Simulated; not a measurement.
# Se4Pr4, PBE: a self-consistent calculation at fixed positions

Program: an electronic-structure code (development build), plane waves with its own PAW datasets. The cell is disordered. It was generated, and needn't be a real material.

## Input

Lengths are in Å, energies in eV and positions fractional. Keys for the starting density, mixing and convergence are left out.

```yaml
crystal:
  lattice:
    - [5.921299, 0.995534, -0.813357]
    - [0.437236, 6.078904, -0.407716]
    - [0.25653, -0.410572, 6.257683]
  atoms:
    - { symbol: Se, position: [0.616388, 0.687723, 0.736285] }
    - { symbol: Se, position: [0.088588, 0.086625, 0.853387] }
    - { symbol: Se, position: [0.020827, 0.194784, 0.413584] }
    - { symbol: Se, position: [0.736406, 0.006037, 0.969966] }
    - { symbol: Pr, position: [0.079301, 0.567825, 0.982218] }
    - { symbol: Pr, position: [0.00102, 0.742863, 0.49992] }
    - { symbol: Pr, position: [0.463498, 0.256252, 0.620901] }
    - { symbol: Pr, position: [0.620021, 0.474038, 0.194372] }
kpoints:
  mp_grid: { grid: [3, 3, 3], shift: [0.5, 0.0, 0.0] }
magnetization:
  spin_polarized: false
scf:
  occupations: { method: fermi_dirac }
  lower_state_search: "off"
hamiltonian:
  pseudopotentials: { kind: paw }
  xc: pbe
basis:
  ecutwfc: 420
```

## Result

- Free energy: -49617.5664 eV per cell, -6202.1958 eV per atom (its zero depends on the PAW datasets)
- Energy extrapolated to zero smearing: -49616.7292 eV per cell
- Valence electrons: 116
- k-points at the start of the run: 14
- Spin: not polarised

Electrons near each atom are the smooth valence density's integral over a sphere (radii in Å: Se 1.40, Pr 1.40). The spheres may overlap, only waves up to 11 Å⁻¹ are summed, and the values aren't ionic charges.

| Atom | Electrons |
|---|---|
| Se 1 | 15.10 |
| Se 2 | 15.07 |
| Se 3 | 15.03 |
| Se 4 | 15.15 |
| Pr 5 | 10.56 |
| Pr 6 | 10.51 |
| Pr 7 | 10.46 |
| Pr 8 | 10.51 |

Long-wave Fourier components of the smooth valence density, as the integral over the cell of the density times exp(-iG·r), in electrons:

| h k l | d, Å | Re | Im |
|---|---|---|---|
| 0 0 1 | 6.206 | 5.32 | 19.7 |
| 0 1 0 | 5.892 | 5.78 | -5.74 |
| 1 0 0 | 5.861 | 16.3 | 14.0 |
| 1 1 0 | 4.742 | 3.79 | -4.66 |
| 0 1 -1 | 4.522 | 15.5 | -5.36 |
| 1 0 -1 | 4.434 | -2.67 | 15.8 |
| 1 0 1 | 4.108 | -1.52 | 1.77 |
| 1 1 -1 | 4.070 | -2.28 | 17.5 |
| 0 1 1 | 4.061 | -2.10 | 15.6 |
| 1 -1 0 | 3.744 | 26.4 | 8.64 |
| 1 1 1 | 3.525 | 2.40 | 0.95 |
| 1 -1 1 | 3.233 | -7.94 | 24.3 |
| 1 -1 -1 | 3.178 | -3.26 | -2.43 |
| 0 0 2 | 3.103 | 8.77 | 14.3 |

This state isn't known to be the ground state. Spin polarisation was switched off, and a magnetic state may lie much lower.
